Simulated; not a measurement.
# LaBAl2Ru2, PBE: a self-consistent calculation at fixed positions

Program: an electronic-structure code (development build), plane waves with its own PAW datasets. The cell is disordered. It was generated, and needn't be a real material.

## Input

Lengths are in Å, energies in eV and positions fractional. Keys for the starting density, mixing and convergence are left out.

```yaml
crystal:
  lattice:
    - [5.224587, 0.258037, -0.034666]
    - [-0.297469, 3.963859, 1.203429]
    - [0.168037, 0.053056, 5.460434]
  atoms:
    - { symbol: La, position: [0.133937, 0.962291, 0.540412] }
    - { symbol: B, position: [0.228189, 0.265592, 0.029983] }
    - { symbol: Al, position: [0.426804, 0.583002, 0.25578] }
    - { symbol: Al, position: [0.670389, 0.130018, 0.180435] }
    - { symbol: Ru, position: [0.956219, 0.666332, 0.11136] }
    - { symbol: Ru, position: [0.636208, 0.258432, 0.691253] }
kpoints:
  mp_grid: { grid: [4, 5, 4], shift: [0.0, 0.0, 0.0] }
magnetization:
  spin_polarized: false
scf:
  occupations: { method: fermi_dirac }
  lower_state_search: "off"
hamiltonian:
  pseudopotentials: { kind: paw }
  xc: pbe
basis:
  ecutwfc: 420
```

## Result

- Free energy: -19236.4122 eV per cell, -3206.0687 eV per atom (its zero depends on the PAW datasets)
- Energy extrapolated to zero smearing: -19236.3289 eV per cell
- Valence electrons: 52
- k-points at the start of the run: 42
- Spin: not polarised

Electrons near each atom are the smooth valence density's integral over a sphere (radii in Å: La 1.40, B 1.15, Al 1.40, Ru 1.40). The spheres may overlap, only waves up to 11 Å⁻¹ are summed, and the values aren't ionic charges.

| Atom | Electrons |
|---|---|
| La 1 | 8.32 |
| B 2 | 2.41 |
| Al 3 | 2.40 |
| Al 4 | 2.42 |
| Ru 5 | 15.09 |
| Ru 6 | 14.84 |

Long-wave Fourier components of the smooth valence density, as its integral over the cell times exp(-iG·r), in electrons:

| h k l | d, Å | Re | Im |
|---|---|---|---|
| 1 0 0 | 5.226 | 7.03 | 6.60 |
| 0 0 1 | 5.214 | 1.01 | 1.93 |
| 0 1 0 | 3.964 | -1.25 | -2.37 |
| 1 0 1 | 3.756 | 2.66 | -9.98 |
| 0 1 1 | 3.736 | 6.97 | 13.2 |
| 1 0 -1 | 3.630 | 12.6 | 13.6 |
| 1 -1 0 | 3.213 | -6.61 | -20.0 |
| 1 1 0 | 3.106 | 3.49 | 11.2 |
| 1 -1 -1 | 3.052 | -1.90 | 3.65 |
| 1 1 1 | 3.027 | -12.8 | 17.5 |
| 0 1 -1 | 2.782 | -19.4 | 3.73 |
| 2 0 0 | 2.613 | 4.72 | -7.26 |
| 0 0 2 | 2.607 | -1.62 | -15.8 |
| 0 1 2 | 2.555 | 3.38 | 9.73 |

This state isn't known to be the ground state.
